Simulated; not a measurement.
# I4La4Mg2, a composed functional: a self-consistent calculation at fixed positions

Program: an electronic-structure code (development build), plane waves with its own PAW datasets. The cell is a known structure type with other elements put in, then strained and with its atoms displaced. It was generated, and needn't be a real material.

## Input

Lengths are in Å, energies in eV and positions fractional. Keys for the starting density, mixing and convergence are left out.

```yaml
crystal:
  lattice:
    - [9.285897, -0.26842, -0.039634]
    - [-0.26842, 9.205293, 0.041616]
    - [-0.019557, 0.020535, 4.582675]
  atoms:
    - { symbol: I, position: [0.377773, 0.861464, 0.005498] }
    - { symbol: I, position: [0.108051, 0.364446, 0.013615] }
    - { symbol: I, position: [0.604815, 0.139613, 0.949154] }
    - { symbol: I, position: [0.865831, 0.612627, 0.982356] }
    - { symbol: La, position: [0.185694, 0.67147, 0.484092] }
    - { symbol: La, position: [0.305067, 0.182827, 0.483441] }
    - { symbol: La, position: [0.837096, 0.35426, 0.488125] }
    - { symbol: La, position: [0.714021, 0.831936, 0.516843] }
    - { symbol: Mg, position: [0.997994, 0.017501, 0.966527] }
    - { symbol: Mg, position: [0.497345, 0.494691, 0.968964] }
kpoints:
  mp_grid: { grid: [2, 2, 4], shift: [0.0, 0.0, 0.0] }
magnetization:
  spin_polarized: false
scf:
  occupations: { method: fermi_dirac, width: 0.0294 }
  lower_state_search: "off"
hamiltonian:
  pseudopotentials: { kind: paw }
  xc: { exchange: pbe, correlation: pbe }
basis:
  ecutwfc: 420
```

## Result

- Free energy: -58903.3790 eV per cell, -5890.3379 eV per atom (its zero depends on the PAW datasets)
- Energy extrapolated to zero smearing: -58903.3522 eV per cell
- Valence electrons: 132
- k-points at the start of the run: 12
- Spin: not polarised

Electrons near each atom are the smooth valence density's integral over a sphere (radii in Å: I 1.40, La 1.40, Mg 1.40). The spheres may overlap, only waves up to 11 Å⁻¹ are summed, and the values aren't ionic charges.

| Atom | Electrons |
|---|---|
| I 1 | 15.09 |
| I 2 | 15.10 |
| I 3 | 15.07 |
| I 4 | 15.11 |
| La 5 | 8.14 |
| La 6 | 8.13 |
| La 7 | 8.17 |
| La 8 | 8.13 |
| Mg 9 | 8.71 |
| Mg 10 | 8.69 |

Long-wave Fourier components of the smooth valence density, as its integral over the cell times exp(-iG·r), in electrons:

| h k l | d, Å | Re | Im |
|---|---|---|---|
| 1 0 0 | 9.274 | 2.38 | 0.22 |
| 0 1 0 | 9.193 | -3.94 | -2.61 |
| 1 -1 0 | 6.727 | -16.9 | -1.11 |
| 1 1 0 | 6.348 | -18.9 | -4.47 |
| 2 0 0 | 4.637 | 2.72 | 3.71 |
| 0 2 0 | 4.597 | -1.15 | 0.45 |
| 0 0 1 | 4.582 | 41.7 | 6.25 |
| 2 -1 0 | 4.240 | 23.1 | 6.22 |
| 1 -2 0 | 4.217 | -11.1 | 3.65 |
| 1 0 -1 | 4.122 | 3.19 | 3.20 |
| 0 1 1 | 4.115 | 0.12 | 0.46 |
| 1 0 1 | 4.095 | -8.52 | -2.85 |
| 0 1 -1 | 4.087 | -1.75 | -4.87 |
| 2 1 0 | 4.047 | -21.7 | -10.2 |

This state isn't known to be the ground state.
